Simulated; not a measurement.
# CoO3Ca2, r2SCAN: a self-consistent calculation at fixed positions

Program: an electronic-structure code (development build), plane waves with its own PAW datasets. The cell is strained, with displaced atoms. It was generated, and needn't be a real material.

## Input

Lengths are in Å, energies in eV and positions fractional. Keys for the starting density, mixing and convergence are left out.

```yaml
crystal:
  lattice:
    - [2.346303, 2.346001, -0.066264]
    - [2.401645, -2.404691, 0.102243]
    - [1.428173, 0.378186, -11.070481]
  atoms:
    - { symbol: Co, position: [0.711458, 0.740237, 0.505601] }
    - { symbol: O, position: [0.18573, 0.202422, 0.499032] }
    - { symbol: O, position: [0.868762, 0.816311, 0.331108] }
    - { symbol: Ca, position: [0.301636, 0.371382, 0.281403] }
    - { symbol: Ca, position: [0.206002, 0.194805, 0.706687] }
    - { symbol: O, position: [0.726016, 0.662286, 0.683085] }
kpoints:
  mp_grid: { grid: [6, 5, 2], shift: [0.0, 0.5, 0.5] }
magnetization:
  spin_polarized: false
scf:
  occupations: { method: fermi_dirac }
  lower_state_search: "off"
hamiltonian:
  pseudopotentials: { kind: paw }
  xc: r2scan
basis:
  ecutwfc: 500
```

## Result

- Free energy: -10483.9560 eV per cell, -1747.3260 eV per atom (its zero depends on the PAW datasets)
- Energy extrapolated to zero smearing: -10483.9089 eV per cell
- Valence electrons: 55
- k-points at the start of the run: 30
- Spin: not polarised

Electrons near each atom are the smooth valence density's integral over a sphere (radii in Å: Co 1.39, O 0.95, Ca 1.40). The spheres may overlap, only waves up to 11 Å⁻¹ are summed, and the values aren't ionic charges.

| Atom | Electrons |
|---|---|
| Co 1 | 16.37 |
| O 2 | 5.54 |
| O 3 | 5.69 |
| Ca 4 | 8.59 |
| Ca 5 | 8.60 |
| O 6 | 5.69 |

Long-wave Fourier components of the smooth valence density, as its integral over the cell times exp(-iG·r), in electrons:

| h k l | d, Å | Re | Im |
|---|---|---|---|
| 0 0 1 | 11.060 | -32.2 | 0.63 |
| 0 0 2 | 5.530 | -0.20 | -1.46 |
| 0 0 3 | 3.687 | 0.19 | 0.94 |
| 0 1 0 | 3.398 | -2.13 | 7.01 |
| 1 0 0 | 3.289 | 1.03 | 5.07 |
| 0 1 1 | 3.282 | 0.53 | -7.82 |
| 1 0 1 | 3.275 | -1.89 | -9.39 |
| 0 1 -1 | 3.215 | -1.06 | -11.6 |
| 1 0 -1 | 3.043 | 1.59 | -8.63 |
| 1 0 2 | 3.010 | -1.39 | 14.5 |
| 0 1 2 | 2.944 | 2.21 | 12.3 |
| 0 1 -2 | 2.848 | 3.91 | 10.3 |
| 0 0 4 | 2.765 | 20.0 | -0.25 |
| 1 0 -2 | 2.673 | -2.58 | 10.1 |

This state isn't known to be the ground state.
